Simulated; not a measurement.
# Ga2Ca2Mn2, a composed functional: a self-consistent calculation at fixed positions

Program: an electronic-structure code (development build), plane waves with its own PAW datasets. The cell is a known structure type with other elements put in, at an estimated volume. It was generated, and needn't be a real material.

## Input

Lengths are in Å, energies in eV and positions fractional. Keys for the starting density, mixing and convergence are left out.

```yaml
crystal:
  lattice:
    - [4.19276338, 0.0, 0.0]
    - [0.0, 4.19276338, 0.0]
    - [0.0, 0.0, 7.12186025]
  atoms:
    - { symbol: Ga, position: [0.0, 0.5, 0.721] }
    - { symbol: Ga, position: [0.5, 0.0, 0.279] }
    - { symbol: Ca, position: [0.0, 0.5, 0.165] }
    - { symbol: Ca, position: [0.5, 0.0, 0.835] }
    - { symbol: Mn, position: [0.0, 0.0, 0.0], spin: 4.5 }
    - { symbol: Mn, position: [0.5, 0.5, 0.0], spin: 4.5 }
kpoints:
  mp_grid: { grid: [4, 4, 3], shift: [0, 0, 0] }
magnetization:
  spin_polarized: true
scf:
  occupations: { method: fermi_dirac }
hamiltonian:
  pseudopotentials: { kind: paw }
  xc: { exchange: pbe, correlation: pbe, exx: { coeff: 0.361 } }
basis:
  ecutwfc: 420
```

## Result

- Free energy: -18993.1171 eV per cell, -3165.5195 eV per atom (its zero depends on the PAW datasets)
- Energy extrapolated to zero smearing: -18993.1083 eV per cell
- Valence electrons: 76
- k-points at the start of the run: 12
- Spin: collinear
- Total spin moment of the cell: about 7.2 μB

Electrons near each atom are the smooth valence density's integral over a sphere (radii in Å: Ga 1.40, Ca 1.40, Mn 1.40). The spheres may overlap, only waves up to 11 Å⁻¹ are summed, and the values aren't ionic charges. The spin moments are the program's own, from other spheres that don't overlap.

| Atom | Electrons | Spin moment, μB |
|---|---|---|
| Ga 1 | 11.88 | -0.10 |
| Ga 2 | 11.88 | -0.10 |
| Ca 3 | 9.03 | -0.03 |
| Ca 4 | 9.03 | -0.03 |
| Mn 5 | 14.59 | 3.74 |
| Mn 6 | 14.59 | 3.74 |

Long-wave Fourier components of the smooth valence density, as its integral over the cell times exp(-iG·r), in electrons:

| h k l | d, Å | Re | Im |
|---|---|---|---|
| 0 0 1 | 7.122 | 32.4 | 0.00 |
| 0 1 1 | 3.613 | 0.00 | -8.51 |
| 0 1 -1 | 3.613 | 0.00 | 8.51 |
| 1 0 1 | 3.613 | 0.00 | 8.51 |
| 1 0 -1 | 3.613 | 0.00 | -8.51 |
| 0 0 2 | 3.561 | -1.79 | 0.00 |
| 1 1 0 | 2.965 | -8.29 | 0.00 |
| 1 -1 0 | 2.965 | -8.29 | 0.00 |
| 1 1 1 | 2.737 | 17.2 | 0.00 |
| 1 1 -1 | 2.737 | 17.2 | 0.00 |
| 1 -1 1 | 2.737 | 17.2 | 0.00 |
| 1 -1 -1 | 2.737 | 17.2 | 0.00 |
| 0 1 2 | 2.714 | 0.00 | 15.0 |
| 0 1 -2 | 2.714 | 0.00 | -15.0 |

This state isn't known to be the ground state.
